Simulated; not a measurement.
# O12Nd2Al2CaSb2, PBE: a self-consistent calculation at fixed positions

Program: an electronic-structure code (development build), plane waves with its own PAW datasets. The cell is a stack of two films. It was generated, and needn't be a real material.

## Input

Lengths are in Å, energies in eV and positions fractional. Keys for the starting density, mixing and convergence are left out.

```yaml
crystal:
  lattice:
    - [5.375075, -0.035757, -0.082814]
    - [2.707131, -4.666079, 0.056608]
    - [-0.159859, -0.217774, 10.9416]
  atoms:
    - { symbol: O, position: [0.187501, 0.563999, 0.101704] }
    - { symbol: O, position: [0.624858, 0.066577, 0.175742] }
    - { symbol: O, position: [0.372542, 0.252366, 0.358741] }
    - { symbol: O, position: [0.782594, 0.269915, 0.374854] }
    - { symbol: O, position: [0.277956, 0.813861, 0.326852] }
    - { symbol: O, position: [0.751776, 0.521998, 0.152518] }
    - { symbol: Nd, position: [0.886167, 0.761697, 0.397167] }
    - { symbol: Nd, position: [0.177867, 0.118827, 0.154565] }
    - { symbol: Al, position: [0.543895, 0.351417, 0.261728] }
    - { symbol: Al, position: [0.832633, 0.713368, 0.030379] }
    - { symbol: Ca, position: [0.368128, 0.07189, 0.534655] }
    - { symbol: Sb, position: [0.048513, 0.760326, 0.762518] }
    - { symbol: Sb, position: [0.748383, 0.403799, 0.750918] }
    - { symbol: O, position: [0.390449, 0.421288, 0.70841] }
    - { symbol: O, position: [0.824626, 0.628175, 0.664607] }
    - { symbol: O, position: [0.965994, 0.065535, 0.664667] }
    - { symbol: O, position: [0.064543, 0.462494, 0.874653] }
    - { symbol: O, position: [0.436819, 0.646204, 0.856507] }
    - { symbol: O, position: [0.782828, 0.067263, 0.884189] }
kpoints:
  mp_grid: { grid: [4, 4, 2], shift: [0.5, 0.5, 0.5] }
magnetization:
  spin_polarized: false
scf:
  occupations: { method: fermi_dirac }
  lower_state_search: "off"
hamiltonian:
  pseudopotentials: { kind: paw }
  xc: pbe
basis:
  ecutwfc: 420
```

## Result

- Free energy: -37330.8791 eV per cell, -1964.7831 eV per atom (its zero depends on the PAW datasets)
- Energy extrapolated to zero smearing: -37330.2504 eV per cell
- Valence electrons: 146
- k-points at the start of the run: 16
- Spin: not polarised

Electrons near each atom are the smooth valence density's integral over a sphere (radii in Å: O 0.95, Nd 1.40, Al 1.40, Ca 1.40, Sb 1.40). The spheres may overlap, only waves up to 11 Å⁻¹ are summed, and the values aren't ionic charges.

| Atom | Electrons |
|---|---|
| O 1 | 5.65 |
| O 2 | 5.75 |
| O 3 | 5.78 |
| O 4 | 5.71 |
| O 5 | 5.56 |
| O 6 | 5.70 |
| Nd 7 | 11.45 |
| Nd 8 | 11.54 |
| Al 9 | 4.99 |
| Al 10 | 2.67 |
| Ca 11 | 8.50 |
| Sb 12 | 14.28 |
| Sb 13 | 14.45 |
| O 14 | 5.82 |
| O 15 | 5.95 |
| O 16 | 5.93 |
| O 17 | 5.66 |
| O 18 | 5.70 |
| O 19 | 5.59 |

Long-wave Fourier components of the smooth valence density, as its integral over the cell times exp(-iG·r), in electrons:

| h k l | d, Å | Re | Im |
|---|---|---|---|
| 0 0 1 | 10.931 | -3.66 | 9.39 |
| 0 0 2 | 5.465 | -36.9 | 3.61 |
| 1 1 0 | 4.675 | 3.02 | 7.67 |
| 0 1 0 | 4.645 | -6.64 | -0.53 |
| 1 0 0 | 4.628 | 15.6 | 5.43 |
| 0 1 1 | 4.340 | -18.1 | -16.9 |
| 1 0 -1 | 4.335 | 13.8 | -13.3 |
| 1 1 -1 | 4.307 | 9.12 | -16.5 |
| 1 1 1 | 4.290 | 0.74 | 14.1 |
| 0 1 -1 | 4.213 | -1.95 | 17.1 |
| 1 0 1 | 4.192 | -7.02 | 7.83 |
| 0 0 3 | 3.644 | -7.77 | -29.0 |
| 1 0 -2 | 3.616 | -1.65 | -7.43 |
| 0 1 2 | 3.614 | 3.56 | -4.03 |

This state isn't known to be the ground state.
